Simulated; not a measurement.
# Sr2S2I2, PBE: a self-consistent calculation at fixed positions

Program: an electronic-structure code (development build), plane waves with its own PAW datasets. The cell is a known structure type with other elements put in, at an estimated volume. It was generated, and needn't be a real material.

## Input

Lengths are in Å, energies in eV and positions fractional. Keys for the starting density, mixing and convergence are left out.

```yaml
crystal:
  lattice:
    - [4.120579, 0.0, 0.0]
    - [0.0, 4.120579, 0.0]
    - [0.0, 0.0, 9.479499]
  atoms:
    - { symbol: Sr, position: [0.0, 0.5, 0.12] }
    - { symbol: Sr, position: [0.5, 0.0, 0.88] }
    - { symbol: S, position: [0.0, 0.0, 0.0] }
    - { symbol: S, position: [0.5, 0.5, 0.0] }
    - { symbol: I, position: [0.0, 0.5, 0.675] }
    - { symbol: I, position: [0.5, 0.0, 0.325] }
kpoints:
  mp_grid: { grid: [5, 5, 2], shift: [0.0, 0.0, 0.5] }
magnetization:
  spin_polarized: false
scf:
  occupations: { method: fermi_dirac }
  lower_state_search: "off"
hamiltonian:
  pseudopotentials: { kind: paw }
  xc: pbe
basis:
  ecutwfc: 420
```

## Result

- Free energy: -23917.5601 eV per cell, -3986.2600 eV per atom (its zero depends on the PAW datasets)
- Energy extrapolated to zero smearing: -23917.4732 eV per cell
- Valence electrons: 66
- k-points at the start of the run: 6
- Spin: not polarised

Electrons near each atom are the smooth valence density's integral over a sphere (radii in Å: Sr 1.40, S 1.32, I 1.40). The spheres may overlap, only waves up to 11 Å⁻¹ are summed, and the values aren't ionic charges.

| Atom | Electrons |
|---|---|
| Sr 1 | 8.81 |
| Sr 2 | 8.81 |
| S 3 | 5.83 |
| S 4 | 5.83 |
| I 5 | 15.05 |
| I 6 | 15.05 |

Long-wave Fourier components of the smooth valence density, as its integral over the cell times exp(-iG·r), in electrons:

| h k l | d, Å | Re | Im |
|---|---|---|---|
| 0 0 1 | 9.479 | 9.75 | 0.00 |
| 0 0 2 | 4.740 | -6.12 | 0.00 |
| 0 1 1 | 3.779 | 0.00 | -13.3 |
| 0 1 -1 | 3.779 | 0.00 | 13.3 |
| 1 0 1 | 3.779 | 0.00 | 13.3 |
| 1 0 -1 | 3.779 | 0.00 | -13.3 |
| 0 0 3 | 3.160 | 20.2 | 0.00 |
| 0 1 2 | 3.110 | 0.00 | 26.6 |
| 0 1 -2 | 3.110 | 0.00 | -26.6 |
| 1 0 2 | 3.110 | 0.00 | -26.6 |
| 1 0 -2 | 3.110 | 0.00 | 26.6 |
| 1 1 0 | 2.914 | -23.5 | 0.00 |
| 1 -1 0 | 2.914 | -23.5 | 0.00 |
| 1 1 1 | 2.785 | 7.07 | 0.00 |

This state isn't known to be the ground state.
